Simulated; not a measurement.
# TbO2, PBE +U with spin-orbit coupling: a self-consistent calculation at fixed positions

Program: an electronic-structure code (development build), plane waves with its own PAW datasets. The cell is a known structure type with other elements put in, at an estimated volume, with no exact symmetry. It was generated, and needn't be a real material.

## Input

Lengths are in Å, energies in eV and positions fractional. Keys for the starting density, mixing and convergence are left out.

```yaml
crystal:
  lattice:
    - [0.0, 2.58318459, 2.58318459]
    - [2.58318459, 0.0, 2.58318459]
    - [2.58318459, 2.58318459, 0.0]
  atoms:
    - { symbol: Tb, position: [0.997921802, 0.010935558, 0.99008128] }
    - { symbol: O, position: [0.241492609, 0.258647312, 0.233045003] }
    - { symbol: O, position: [0.752508887, 0.754009789, 0.734782632] }
kpoints:
  mp_grid: { grid: [6, 6, 6], shift: [0.0, 0.0, 0.0] }
magnetization:
  noncollinear: true
  spin_orbit: true
scf:
  occupations: { method: fermi_dirac }
hamiltonian:
  pseudopotentials: { kind: paw_fr }
  xc: pbe
  hubbard:
    projectors: all-electron-ortho-atomic
    sites: [{ species: Tb, l: f, u_eff: 7.43 }]
basis:
  ecutwfc: 420
```

## Result

- Free energy: -11086.3694 eV per cell, -3695.4565 eV per atom (its zero depends on the PAW datasets)
- Energy extrapolated to zero smearing: -11086.3071 eV per cell
- Valence electrons: 31
- k-points at the start of the run: 112
- Spin: spinor wavefunctions, with every site's spin moment under 0.01 μB

Electrons near each atom are the smooth valence density's integral over a sphere (radii in Å: Tb 1.40, O 0.95). The spheres may overlap, only waves up to 11 Å⁻¹ are summed, and the values aren't ionic charges.

| Atom | Electrons |
|---|---|
| Tb 1 | 17.18 |
| O 2 | 5.70 |
| O 3 | 5.70 |

Eigenvalues of the Hubbard occupation matrices (spin and orbital together):

- Tb 1 4f: 0.01 0.01 0.01 0.01 0.03 0.03 0.98 0.98 0.99 0.99 0.99 0.99 1.00 1.00

Long-wave Fourier components of the smooth valence density, as its integral over the cell times exp(-iG·r), in electrons:

| h k l | d, Å | Re | Im |
|---|---|---|---|
| 0 0 1 | 2.983 | 11.6 | 0.72 |
| 0 1 0 | 2.983 | 11.4 | -0.79 |
| 1 0 0 | 2.983 | 11.8 | 0.16 |
| 1 1 1 | 2.983 | 11.3 | 0.06 |
| 0 1 1 | 2.583 | 2.10 | -0.56 |
| 1 0 1 | 2.583 | 2.12 | -0.20 |
| 1 1 0 | 2.583 | 2.08 | -0.40 |
| 1 2 1 | 1.827 | 11.9 | -0.19 |
| 2 1 1 | 1.827 | 11.9 | 0.66 |
| 0 1 -1 | 1.827 | 11.8 | -1.61 |
| 1 0 -1 | 1.827 | 11.9 | -0.76 |
| 1 1 2 | 1.827 | 11.8 | 1.42 |
| 1 -1 0 | 1.827 | 11.9 | 0.85 |
| 0 1 2 | 1.558 | 4.97 | 0.29 |

A later search on this cell and these settings reached a lower state, so the state above isn't the ground state. An open f shell has many self-consistent states, and a run often ends in a higher one.
